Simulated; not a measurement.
# Ge8O16, PBE +U: a self-consistent calculation at fixed positions

Program: an electronic-structure code (development build), plane waves with its own PAW datasets. The cell is a crystal's, with a point defect. It was generated, and needn't be a real material.

## Input

Lengths are in Å, energies in eV and positions fractional. Keys for the starting density, mixing and convergence are left out.

```yaml
crystal:
  lattice:
    - [4.39584561, 4.39584561, 0.0]
    - [-4.39584561, 4.39584561, 0.0]
    - [0.0, 0.0, 5.8025162]
  atoms:
    - { symbol: Ge, position: [0.0, 0.00765661, 0.009766085] }
    - { symbol: Ge, position: [0.0, 0.00765661, 0.490233915] }
    - { symbol: Ge, position: [0.5, 0.5, 0.0] }
    - { symbol: Ge, position: [0.5, 0.5, 0.5] }
    - { symbol: Ge, position: [0.5, 0.0, 0.25] }
    - { symbol: Ge, position: [0.5, 0.0, 0.75] }
    - { symbol: Ge, position: [0.0, 0.5, 0.25] }
    - { symbol: Ge, position: [0.0, 0.488095563, 0.75] }
    - { symbol: O, position: [0.304, 0.0, 0.0] }
    - { symbol: O, position: [0.304, 0.0, 0.5] }
    - { symbol: O, position: [0.804, 0.5, 0.0] }
    - { symbol: O, position: [0.804, 0.5, 0.5] }
    - { symbol: O, position: [0.696, 0.0, 0.0] }
    - { symbol: O, position: [0.696, 0.0, 0.5] }
    - { symbol: O, position: [0.196, 0.5, 0.0] }
    - { symbol: O, position: [0.196, 0.5, 0.5] }
    - { symbol: O, position: [0.5, 0.696, 0.25] }
    - { symbol: O, position: [0.5, 0.696, 0.75] }
    - { symbol: O, position: [0.0, 0.196, 0.25] }
    - { symbol: O, position: [0.0, 0.196, 0.75] }
    - { symbol: O, position: [0.5, 0.304, 0.25] }
    - { symbol: O, position: [0.5, 0.304, 0.75] }
    - { symbol: O, position: [0.0, 0.804, 0.25] }
    - { symbol: O, position: [0.0, 0.804, 0.75], spin: 1.0 }
kpoints:
  mp_grid: { grid: [3, 3, 3], shift: [0.0, 0.0, 0.0] }
magnetization:
  spin_polarized: true
scf:
  occupations: { method: fermi_dirac }
hamiltonian:
  pseudopotentials: { kind: paw }
  xc: pbe
  hubbard:
    projectors: all-electron-ortho-atomic
    sites: [{ species: O, l: p, u_eff: 7.73 }]
basis:
  ecutwfc: 420
total_charge: 1
```

## Result

- Free energy: -43399.3067 eV per cell, -1808.3044 eV per atom (its zero depends on the PAW datasets)
- Energy extrapolated to zero smearing: -43399.3067 eV per cell
- Valence electrons: 207
- k-points at the start of the run: 8
- Spin: collinear

Electrons near each atom are the smooth valence density's integral over a sphere (radii in Å: Ge 1.40, O 0.95). The spheres may overlap, only waves up to 11 Å⁻¹ are summed, and the values aren't ionic charges. The spin moments are the program's own, from other spheres that don't overlap.

| Atom | Electrons | Spin moment, μB |
|---|---|---|
| Ge 1 | 14.35 | 0.00 |
| Ge 2 | 14.35 | 0.00 |
| Ge 3 | 14.30 | 0.00 |
| Ge 4 | 14.30 | 0.00 |
| Ge 5 | 14.30 | 0.00 |
| Ge 6 | 14.29 | 0.00 |
| Ge 7 | 14.31 | 0.00 |
| Ge 8 | 14.33 | 0.00 |
| O 9 | 5.90 | 0.01 |
| O 10 | 5.90 | 0.01 |
| O 11 | 5.90 | 0.00 |
| O 12 | 5.90 | 0.00 |
| O 13 | 5.90 | 0.01 |
| O 14 | 5.90 | 0.01 |
| O 15 | 5.90 | 0.00 |
| O 16 | 5.90 | 0.00 |
| O 17 | 5.90 | 0.00 |
| O 18 | 5.90 | 0.00 |
| O 19 | 5.96 | 0.00 |
| O 20 | 5.92 | 0.00 |
| O 21 | 5.90 | 0.00 |
| O 22 | 5.90 | 0.00 |
| O 23 | 5.90 | 0.00 |
| O 24 | 5.57 | 0.81 |

Long-wave Fourier components of the smooth valence density, as its integral over the cell times exp(-iG·r), in electrons:

| h k l | d, Å | Re | Im |
|---|---|---|---|
| 0 1 0 | 6.217 | -0.12 | -2.30 |
| 1 0 0 | 6.217 | -0.30 | 0.00 |
| 0 0 1 | 5.803 | 0.00 | -1.74 |
| 1 1 0 | 4.396 | -0.08 | -2.13 |
| 1 -1 0 | 4.396 | -0.08 | 2.13 |
| 0 1 1 | 4.242 | 1.09 | -1.43 |
| 0 1 -1 | 4.242 | -1.09 | 1.43 |
| 1 0 1 | 4.242 | 0.00 | -1.63 |
| 1 0 -1 | 4.242 | 0.00 | 1.63 |
| 1 1 1 | 3.504 | 0.97 | -1.33 |
| 1 1 -1 | 3.504 | -0.97 | 1.33 |
| 1 -1 1 | 3.504 | -0.97 | -1.33 |
| 1 -1 -1 | 3.504 | 0.97 | 1.33 |
| 0 2 0 | 3.108 | 84.5 | -0.64 |

This state isn't known to be the ground state.
